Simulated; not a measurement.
# Mo4S8Ga, a composed functional +U: a self-consistent calculation at fixed positions

Program: an electronic-structure code (development build), plane waves with its own PAW datasets. The cell is strained, with displaced atoms. It was generated, and needn't be a real material.

## Input

Lengths are in Å, energies in eV and positions fractional. Keys for the starting density, mixing and convergence are left out.

```yaml
crystal:
  lattice:
    - [-0.049656, 4.910155, 4.779569]
    - [4.919587, -0.094217, 4.82413]
    - [4.891386, 4.926515, -0.066016]
  atoms:
    - { symbol: Mo, position: [0.405651, 0.397058, 0.400701] }
    - { symbol: Mo, position: [0.792607, 0.405466, 0.390758] }
    - { symbol: Mo, position: [0.397241, 0.407078, 0.81033] }
    - { symbol: Mo, position: [0.400027, 0.811782, 0.393428] }
    - { symbol: S, position: [0.625717, 0.633363, 0.635575] }
    - { symbol: S, position: [0.086988, 0.624641, 0.657071] }
    - { symbol: S, position: [0.641887, 0.616619, 0.096862] }
    - { symbol: S, position: [0.624987, 0.092125, 0.654364] }
    - { symbol: S, position: [0.141285, 0.144118, 0.13359] }
    - { symbol: S, position: [0.590199, 0.126398, 0.149393] }
    - { symbol: S, position: [0.142149, 0.146051, 0.584765] }
    - { symbol: S, position: [0.136169, 0.593951, 0.147521] }
    - { symbol: Ga, position: [0.014357, 0.013214, 0.001349] }
kpoints:
  mp_grid: { grid: [3, 3, 3], shift: [0.5, 0.5, 0.5] }
magnetization:
  spin_polarized: false
scf:
  occupations: { method: fermi_dirac, width: 0.0118 }
  lower_state_search: "off"
hamiltonian:
  pseudopotentials: { kind: paw }
  xc:
    exchange: { pbe: { weight: 1.0, kappa: 1.089, mu: 0.1807 } }
    correlation: lyp
  hubbard:
    projectors: all-electron-ortho-atomic
    sites: [{ species: Mo, l: d, u_eff: 2.23 }]
basis:
  ecutwfc: 420
```

## Result

- Free energy: -30659.6625 eV per cell, -2358.4356 eV per atom (its zero depends on the PAW datasets)
- Energy extrapolated to zero smearing: -30659.6579 eV per cell
- Valence electrons: 117
- k-points at the start of the run: 14
- Spin: not polarised

Electrons near each atom are the smooth valence density's integral over a sphere (radii in Å: Mo 1.40, S 1.32, Ga 1.40). The spheres may overlap, only waves up to 11 Å⁻¹ are summed, and the values aren't ionic charges.

| Atom | Electrons |
|---|---|
| Mo 1 | 12.93 |
| Mo 2 | 12.93 |
| Mo 3 | 12.94 |
| Mo 4 | 12.80 |
| S 5 | 5.67 |
| S 6 | 5.46 |
| S 7 | 5.65 |
| S 8 | 5.49 |
| S 9 | 5.52 |
| S 10 | 5.43 |
| S 11 | 5.41 |
| S 12 | 5.40 |
| Ga 13 | 12.21 |

Eigenvalues of the Hubbard occupation matrices (for one spin):

- Mo 1 4d: 0.40 0.41 0.51 0.62 0.64
- Mo 2 4d: 0.39 0.40 0.54 0.62 0.64
- Mo 3 4d: 0.40 0.42 0.53 0.60 0.62
- Mo 4 4d: 0.37 0.39 0.54 0.63 0.66

Long-wave Fourier components of the smooth valence density, as the integral over the cell of the density times exp(-iG·r), in electrons:

| h k l | d, Å | Re | Im |
|---|---|---|---|
| 0 1 0 | 5.732 | -13.8 | -10.9 |
| 0 0 1 | 5.690 | -11.7 | -10.6 |
| 1 0 0 | 5.663 | -14.4 | -10.5 |
| 1 1 1 | 5.588 | -13.0 | 7.85 |
| 1 0 1 | 4.964 | 21.1 | -0.63 |
| 0 1 1 | 4.930 | 18.0 | -1.19 |
| 1 1 0 | 4.834 | 18.3 | -2.29 |
| 1 -1 0 | 3.526 | 13.6 | -1.32 |
| 0 1 -1 | 3.503 | 13.0 | -0.38 |
| 1 1 2 | 3.471 | 12.5 | -1.28 |
| 1 0 -1 | 3.460 | 13.3 | -1.63 |
| 1 2 1 | 3.443 | 12.4 | -1.61 |
| 2 1 1 | 3.425 | 14.0 | -4.54 |
| 1 -1 1 | 3.015 | 13.4 | 10.9 |

This state isn't known to be the ground state.
